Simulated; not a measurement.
# Ge4Zr2, PBE: a self-consistent calculation at fixed positions

Program: an electronic-structure code (development build), plane waves with its own PAW datasets. The cell matches entry 2310672 of the Crystallography Open Database, at 1.048 times its volume per atom.

## Input

Lengths are in Å, energies in eV and positions fractional. Keys for the starting density, mixing and convergence are left out.

```yaml
crystal:
  lattice:
    - [3.84922, 0.0, 0.0]
    - [1.92461, -7.6059, 0.0]
    - [0.0, 0.0, -3.820066]
  atoms:
    - { symbol: Ge, position: [0.75, 0.5, 0.75] }
    - { symbol: Ge, position: [0.25, 0.5, 0.25] }
    - { symbol: Zr, position: [0.106, 0.788, 0.75] }
    - { symbol: Zr, position: [0.894, 0.212, 0.25] }
    - { symbol: Ge, position: [0.441, 0.118, 0.75] }
    - { symbol: Ge, position: [0.559, 0.882, 0.25] }
kpoints:
  mp_grid: { grid: [5, 3, 5], shift: [0.5, 0.5, 0.0] }
magnetization:
  spin_polarized: false
scf:
  occupations: { method: fermi_dirac }
  lower_state_search: "off"
hamiltonian:
  pseudopotentials: { kind: paw }
  xc: pbe
basis:
  ecutwfc: 420
```

## Result

- Free energy: -25551.2798 eV per cell, -4258.5466 eV per atom (its zero depends on the PAW datasets)
- Energy extrapolated to zero smearing: -25551.2546 eV per cell
- Valence electrons: 80
- k-points at the start of the run: 24
- Spin: not polarised

Electrons near each atom are the smooth valence density's integral over a sphere (radii in Å: Ge 1.40, Zr 1.40). The spheres may overlap, only waves up to 11 Å⁻¹ are summed, and the values aren't ionic charges.

| Atom | Electrons |
|---|---|
| Ge 1 | 13.03 |
| Ge 2 | 13.03 |
| Zr 3 | 10.05 |
| Zr 4 | 10.05 |
| Ge 5 | 13.12 |
| Ge 6 | 13.12 |

Long-wave Fourier components of the smooth valence density, as its integral over the cell times exp(-iG·r), in electrons:

| h k l | d, Å | Re | Im |
|---|---|---|---|
| 0 1 0 | 7.606 | -1.88 | 0.00 |
| 0 2 0 | 3.803 | 10.3 | 0.00 |
| 1 0 0 | 3.732 | -8.52 | 0.00 |
| 1 1 0 | 3.732 | -8.52 | 0.00 |
| 0 1 1 | 3.414 | 0.85 | 0.00 |
| 0 1 -1 | 3.414 | -0.85 | 0.00 |
| 1 2 0 | 3.066 | -13.7 | 0.00 |
| 1 -1 0 | 3.066 | -13.7 | 0.00 |
| 0 2 1 | 2.695 | 13.4 | 0.00 |
| 0 2 -1 | 2.695 | -13.4 | 0.00 |
| 1 0 1 | 2.669 | -5.24 | 0.00 |
| 1 0 -1 | 2.669 | 5.24 | 0.00 |
| 1 1 1 | 2.669 | 5.25 | 0.00 |
| 1 1 -1 | 2.669 | -5.25 | 0.00 |

This state isn't known to be the ground state.
